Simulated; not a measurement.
# Sc3RhC4, BLYP: a self-consistent calculation at fixed positions

Program: an electronic-structure code (development build), plane waves with its own PAW datasets. The cell is a known structure type with other elements put in, at an estimated volume. It was generated, and needn't be a real material.

## Input

Lengths are in Å, energies in eV and positions fractional. Keys for the starting density, mixing and convergence are left out.

```yaml
crystal:
  lattice:
    - [0.0, 4.420255, 0.0]
    - [3.26015, 0.0, 0.0]
    - [1.630075, 2.210127, -6.097396]
  atoms:
    - { symbol: Sc, position: [0.5, 0.0, 0.0] }
    - { symbol: Sc, position: [0.19002, 0.19002, 0.61996] }
    - { symbol: Sc, position: [0.80998, 0.80998, 0.38004] }
    - { symbol: Rh, position: [0.0, 0.5, 0.0] }
    - { symbol: C, position: [0.5298, 0.3708, 0.2584] }
    - { symbol: C, position: [0.2118, 0.3708, 0.2584] }
    - { symbol: C, position: [0.4702, 0.6292, 0.7416] }
    - { symbol: C, position: [0.7882, 0.6292, 0.7416] }
kpoints:
  mp_grid: { grid: [4, 6, 3], shift: [0.0, 0.0, 0.0] }
magnetization:
  spin_polarized: false
scf:
  occupations: { method: fermi_dirac }
  lower_state_search: "off"
hamiltonian:
  pseudopotentials: { kind: paw }
  xc: blyp
basis:
  ecutwfc: 420
```

## Result

- Free energy: -13853.2505 eV per cell, -1731.6563 eV per atom (its zero depends on the PAW datasets)
- Energy extrapolated to zero smearing: -13853.2047 eV per cell
- Valence electrons: 66
- k-points at the start of the run: 38
- Spin: not polarised

Electrons near each atom are the smooth valence density's integral over a sphere (radii in Å: Sc 1.40, Rh 1.40, C 1.06). The spheres may overlap, only waves up to 11 Å⁻¹ are summed, and the values aren't ionic charges.

| Atom | Electrons |
|---|---|
| Sc 1 | 10.10 |
| Sc 2 | 9.99 |
| Sc 3 | 9.99 |
| Rh 4 | 16.72 |
| C 5 | 4.26 |
| C 6 | 4.26 |
| C 7 | 4.26 |
| C 8 | 4.26 |

Long-wave Fourier components of the smooth valence density, as its integral over the cell times exp(-iG·r), in electrons:

| h k l | d, Å | Re | Im |
|---|---|---|---|
| 0 0 1 | 6.097 | 10.0 | 0.00 |
| 1 0 1 | 4.156 | 6.63 | 0.00 |
| 1 0 0 | 4.156 | 6.63 | 0.00 |
| 0 1 0 | 3.150 | -6.45 | 0.00 |
| 0 1 1 | 3.150 | -6.45 | 0.00 |
| 0 0 2 | 3.049 | 8.51 | 0.00 |
| 1 0 2 | 2.992 | -3.29 | 0.00 |
| 1 0 -1 | 2.992 | -3.29 | 0.00 |
| 1 1 1 | 2.624 | 0.71 | 0.00 |
| 1 -1 0 | 2.624 | 0.71 | 0.00 |
| 0 1 2 | 2.543 | -7.38 | 0.00 |
| 0 1 -1 | 2.543 | -7.38 | 0.00 |
| 1 1 0 | 2.410 | -21.6 | 0.00 |
| 1 1 2 | 2.410 | -21.6 | 0.00 |

This state isn't known to be the ground state.
